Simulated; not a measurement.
# GaRh, a composed functional: a self-consistent calculation at fixed positions

Program: an electronic-structure code (development build), plane waves with its own PAW datasets. The cell is a known structure type with other elements put in, at an estimated volume. It was generated, and needn't be a real material.

## Input

Lengths are in Å, energies in eV and positions fractional. Keys for the starting density, mixing and convergence are left out.

```yaml
crystal:
  lattice:
    - [2.996011, 0.0, 0.0]
    - [0.0, 2.996011, 0.0]
    - [0.0, 0.0, 2.996011]
  atoms:
    - { symbol: Ga, position: [0.0, 0.0, 0.0] }
    - { symbol: Rh, position: [0.5, 0.5, 0.5] }
kpoints:
  mp_grid: { grid: [4, 4, 4], shift: [0, 0, 0] }
magnetization:
  spin_polarized: false
scf:
  occupations: { method: cold, width: 0.0562 }
hamiltonian:
  pseudopotentials: { kind: paw }
  xc:
    exchange: pbe
    correlation: pbe
    exx: { coeff: 0.235, omega: 0.289 }
basis:
  ecutwfc: 420
```

## Result

The hybrid ran on the mesh above. Its free energy and density were then corrected to a 6×6×6 mesh, by adding the change that a PBE run showed between the two meshes.

- Free energy: -10189.7724 eV per cell, -5094.8862 eV per atom (its zero depends on the PAW datasets)
- Valence electrons: 30
- k-points at the start of the run: 10
- Spin: not polarised

Electrons near each atom are the smooth valence density's integral over a sphere (radii in Å: Ga 1.40, Rh 1.40). The spheres may overlap, only waves up to 11 Å⁻¹ are summed, and the values aren't ionic charges.

| Atom | Electrons |
|---|---|
| Ga 1 | 12.43 |
| Rh 2 | 16.62 |

Long-wave Fourier components of the smooth valence density, as its integral over the cell times exp(-iG·r), in electrons:

| h k l | d, Å | Re | Im |
|---|---|---|---|
| 0 0 1 | 2.996 | -1.69 | 0.00 |
| 0 1 0 | 2.996 | -1.69 | 0.00 |
| 1 0 0 | 2.996 | -1.69 | 0.00 |
| 0 1 1 | 2.119 | 14.5 | 0.00 |
| 0 1 -1 | 2.119 | 14.5 | 0.00 |
| 1 0 1 | 2.119 | 14.5 | 0.00 |
| 1 0 -1 | 2.119 | 14.5 | 0.00 |
| 1 1 0 | 2.119 | 14.5 | 0.00 |
| 1 -1 0 | 2.119 | 14.5 | 0.00 |
| 1 1 1 | 1.730 | 0.99 | 0.00 |
| 1 1 -1 | 1.730 | 0.99 | 0.00 |
| 1 -1 1 | 1.730 | 0.99 | 0.00 |
| 1 -1 -1 | 1.730 | 0.99 | 0.00 |
| 0 0 2 | 1.498 | 9.14 | 0.00 |

This state isn't known to be the ground state.
